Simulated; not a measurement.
# Li2GeTeO6, PBE: a self-consistent calculation at fixed positions

Program: an electronic-structure code (development build), plane waves with its own PAW datasets. The cell is disordered. It was generated, and needn't be a real material.

## Input

Lengths are in Å, energies in eV and positions fractional. Keys for the starting density, mixing and convergence are left out.

```yaml
crystal:
  lattice:
    - [5.210019, 0.366757, 1.140329]
    - [0.171718, 4.612918, 0.793136]
    - [-0.350756, 0.057528, 4.84854]
  atoms:
    - { symbol: Li, position: [0.922079, 0.721495, 0.474713] }
    - { symbol: Li, position: [0.928109, 0.427535, 0.032169] }
    - { symbol: Ge, position: [0.392195, 0.797981, 0.528438] }
    - { symbol: Te, position: [0.647937, 0.249713, 0.558875] }
    - { symbol: O, position: [0.464053, 0.329141, 0.012306] }
    - { symbol: O, position: [0.667221, 0.996121, 0.157653] }
    - { symbol: O, position: [0.275641, 0.421802, 0.339185] }
    - { symbol: O, position: [0.517324, 0.706908, 0.043318] }
    - { symbol: O, position: [0.080759, 0.216022, 0.637878] }
    - { symbol: O, position: [0.244211, 0.04166, 0.12988] }
kpoints:
  mp_grid: { grid: [4, 4, 4], shift: [0.0, 0.0, 0.0] }
magnetization:
  spin_polarized: false
scf:
  occupations: { method: fermi_dirac, width: 0.0126 }
  lower_state_search: "off"
hamiltonian:
  pseudopotentials: { kind: paw }
  xc: pbe
basis:
  ecutwfc: 420
```

## Result

- Free energy: -15070.2262 eV per cell, -1507.0226 eV per atom (its zero depends on the PAW datasets)
- Energy extrapolated to zero smearing: -15070.2244 eV per cell
- Valence electrons: 72
- k-points at the start of the run: 36
- Spin: not polarised

Electrons near each atom are the smooth valence density's integral over a sphere (radii in Å: Li 1.40, Ge 1.40, Te 1.40, O 0.95). The spheres may overlap, only waves up to 11 Å⁻¹ are summed, and the values aren't ionic charges.

| Atom | Electrons |
|---|---|
| Li 1 | 2.76 |
| Li 2 | 2.57 |
| Ge 3 | 12.74 |
| Te 4 | 14.03 |
| O 5 | 5.37 |
| O 6 | 5.44 |
| O 7 | 5.41 |
| O 8 | 5.36 |
| O 9 | 5.41 |
| O 10 | 5.37 |

Long-wave Fourier components of the smooth valence density, as its integral over the cell times exp(-iG·r), in electrons:

| h k l | d, Å | Re | Im |
|---|---|---|---|
| 1 0 0 | 5.255 | -22.1 | -4.33 |
| 0 0 1 | 4.748 | -12.4 | -4.82 |
| 0 1 0 | 4.577 | 4.12 | -8.41 |
| 1 0 1 | 3.758 | -2.37 | 3.66 |
| 1 1 0 | 3.671 | 5.64 | -4.43 |
| 0 1 1 | 3.598 | 3.59 | -0.57 |
| 1 0 -1 | 3.328 | 4.75 | -1.82 |
| 1 -1 0 | 3.267 | -7.83 | 5.61 |
| 1 1 1 | 3.262 | -3.75 | 6.85 |
| 0 1 -1 | 3.058 | -4.02 | 1.96 |
| 1 -1 -1 | 2.743 | 10.6 | 1.13 |
| 1 -1 1 | 2.643 | 14.0 | -5.65 |
| 1 1 -1 | 2.643 | -13.0 | -5.05 |
| 2 0 0 | 2.627 | 1.18 | -1.72 |

This state isn't known to be the ground state.
